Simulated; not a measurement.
# InS2O2H2, r2SCAN: a self-consistent calculation at fixed positions

Program: an electronic-structure code (development build), plane waves with its own PAW datasets. The system is an isolated atom, molecule or cluster in a periodic box.

## Input

Lengths are in Å, energies in eV and positions fractional. Keys for the starting density, mixing and convergence are left out.

```yaml
crystal:
  lattice:
    - [15.904817, 0.0, 0.0]
    - [0.0, 15.904817, 0.0]
    - [0.0, 0.0, 15.904817]
  atoms:
    - { symbol: In, position: [0.5, 0.5, 0.5] }
    - { symbol: S, position: [0.642683873, 0.5, 0.5] }
    - { symbol: S, position: [0.5, 0.642683873, 0.5] }
    - { symbol: O, position: [0.379020807, 0.5, 0.5] }
    - { symbol: H, position: [0.353242453, 0.5, 0.555329149] }
    - { symbol: O, position: [0.5, 0.379020807, 0.5] }
    - { symbol: H, position: [0.5, 0.353242453, 0.555329149] }
kpoints:
  mp_grid: { grid: [1, 1, 1], shift: [0.0, 0.0, 0.0] }
magnetization:
  spin_polarized: true
scf:
  occupations: { method: fermi_dirac, width: 0.0695 }
hamiltonian:
  pseudopotentials: { kind: paw }
  xc: r2scan
basis:
  ecutwfc: 500
```

## Result

- Free energy: -8586.5785 eV per cell, -1226.6541 eV per atom (its zero depends on the PAW datasets)
- Energy extrapolated to zero smearing: -8586.5765 eV per cell
- Valence electrons: 39
- k-points at the start of the run: 1 (the crystal's symmetry wasn't imposed)
- Spin: collinear
- Total spin moment of the cell: about -1.0 μB

Electrons near each atom are the smooth valence density's integral over a sphere (radii in Å: In 1.40, S 1.32, O 0.95, H 0.66). The spheres may overlap, only waves up to 11 Å⁻¹ are summed, and the values aren't ionic charges. The spin moments are the program's own, from other spheres that don't overlap.

| Atom | Electrons | Spin moment, μB |
|---|---|---|
| In 1 | 12.17 | -0.06 |
| S 2 | 5.05 | 0.27 |
| S 3 | 5.05 | -0.67 |
| O 4 | 5.83 | -0.10 |
| H 5 | 1.04 | 0.00 |
| O 6 | 5.84 | -0.03 |
| H 7 | 1.04 | 0.00 |

Long-wave Fourier components of the smooth valence density, as its integral over the cell times exp(-iG·r), in electrons:

| h k l | d, Å | Re | Im |
|---|---|---|---|
| 0 0 1 | 15.905 | -38.1 | 0.50 |
| 0 1 0 | 15.905 | -33.9 | -0.32 |
| 1 0 0 | 15.905 | -33.9 | -0.30 |
| 0 1 1 | 11.246 | 33.3 | -0.01 |
| 0 1 -1 | 11.246 | 32.9 | 0.80 |
| 1 0 1 | 11.246 | 33.3 | -0.04 |
| 1 0 -1 | 11.246 | 32.9 | 0.77 |
| 1 1 0 | 11.246 | 29.0 | 0.77 |
| 1 -1 0 | 11.246 | 29.0 | -0.03 |
| 1 1 1 | 9.183 | -28.7 | -0.58 |
| 1 1 -1 | 9.183 | -28.0 | -1.21 |
| 1 -1 1 | 9.183 | -28.3 | 0.34 |
| 1 -1 -1 | 9.183 | -28.3 | -0.29 |
| 0 0 2 | 7.952 | 35.4 | -0.90 |

This state isn't known to be the ground state.
